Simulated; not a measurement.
# Sb2Na2Ti2O, r2SCAN +U: a self-consistent calculation at fixed positions

Program: an electronic-structure code (development build), plane waves with its own PAW datasets. The cell is strained, with displaced atoms. It was generated, and needn't be a real material.

## Input

Lengths are in Å, energies in eV and positions fractional. Keys for the starting density, mixing and convergence are left out.

```yaml
crystal:
  lattice:
    - [0.031831, 4.235171, 0.05031]
    - [4.233105, 0.031831, -0.025789]
    - [2.183882, 2.033198, -8.089024]
  atoms:
    - { symbol: Sb, position: [0.121017, 0.203973, 0.716442] }
    - { symbol: Sb, position: [0.878242, 0.911509, 0.228313] }
    - { symbol: Na, position: [0.370263, 0.320335, 0.340612] }
    - { symbol: Na, position: [0.648813, 0.680399, 0.645612] }
    - { symbol: Ti, position: [0.566558, 0.007454, 0.982493] }
    - { symbol: Ti, position: [0.993695, 0.550396, 0.02191] }
    - { symbol: O, position: [0.49769, 0.51133, 0.00193] }
kpoints:
  mp_grid: { grid: [5, 5, 3], shift: [0.0, 0.0, 0.0] }
magnetization:
  spin_polarized: true
scf:
  occupations: { method: gaussian, width: 0.2484 }
hamiltonian:
  pseudopotentials: { kind: paw }
  xc: r2scan
  hubbard:
    projectors: all-electron-ortho-atomic
    sites:
      - { species: Ti, l: d, u_eff: 4.59 }
      - { species: O, l: p, u_eff: 5.6 }
    double_counting: amf
basis:
  ecutwfc: 500
```

## Result

- Free energy: -21559.6782 eV per cell, -3079.9540 eV per atom (its zero depends on the PAW datasets)
- Energy extrapolated to zero smearing: -21559.6600 eV per cell
- Valence electrons: 78
- k-points at the start of the run: 38
- Spin: collinear
- Total spin moment of the cell: about -0.1 μB

Electrons near each atom are the smooth valence density's integral over a sphere (radii in Å: Sb 1.40, Na 1.40, Ti 1.40, O 0.95). The spheres may overlap, only waves up to 11 Å⁻¹ are summed, and the values aren't ionic charges. The spin moments are the program's own, from other spheres that don't overlap.

| Atom | Electrons | Spin moment, μB |
|---|---|---|
| Sb 1 | 13.21 | 0.04 |
| Sb 2 | 13.41 | 0.02 |
| Na 3 | 8.31 | 0.00 |
| Na 4 | 8.33 | 0.00 |
| Ti 5 | 10.94 | -0.42 |
| Ti 6 | 11.01 | 0.26 |
| O 7 | 5.73 | 0.01 |

Long-wave Fourier components of the smooth valence density, as its integral over the cell times exp(-iG·r), in electrons:

| h k l | d, Å | Re | Im |
|---|---|---|---|
| 0 0 1 | 8.099 | 16.9 | -0.96 |
| 1 0 0 | 4.121 | 2.33 | 4.59 |
| 0 1 1 | 4.108 | 5.33 | 1.38 |
| 0 1 0 | 4.082 | 1.64 | -2.01 |
| 1 0 1 | 4.072 | 5.97 | 4.45 |
| 0 0 2 | 4.050 | -3.49 | -8.58 |
| 1 0 -1 | 3.372 | -3.83 | 6.30 |
| 0 1 2 | 3.352 | -2.64 | 7.60 |
| 0 1 -1 | 3.311 | -4.60 | 7.93 |
| 1 0 2 | 3.293 | -5.65 | -4.99 |
| 1 1 1 | 3.016 | 21.6 | 1.67 |
| 1 -1 0 | 2.971 | 20.1 | 6.01 |
| 1 1 0 | 2.834 | -15.9 | 5.88 |
| 1 1 2 | 2.819 | -16.9 | 4.78 |

This state isn't known to be the ground state.
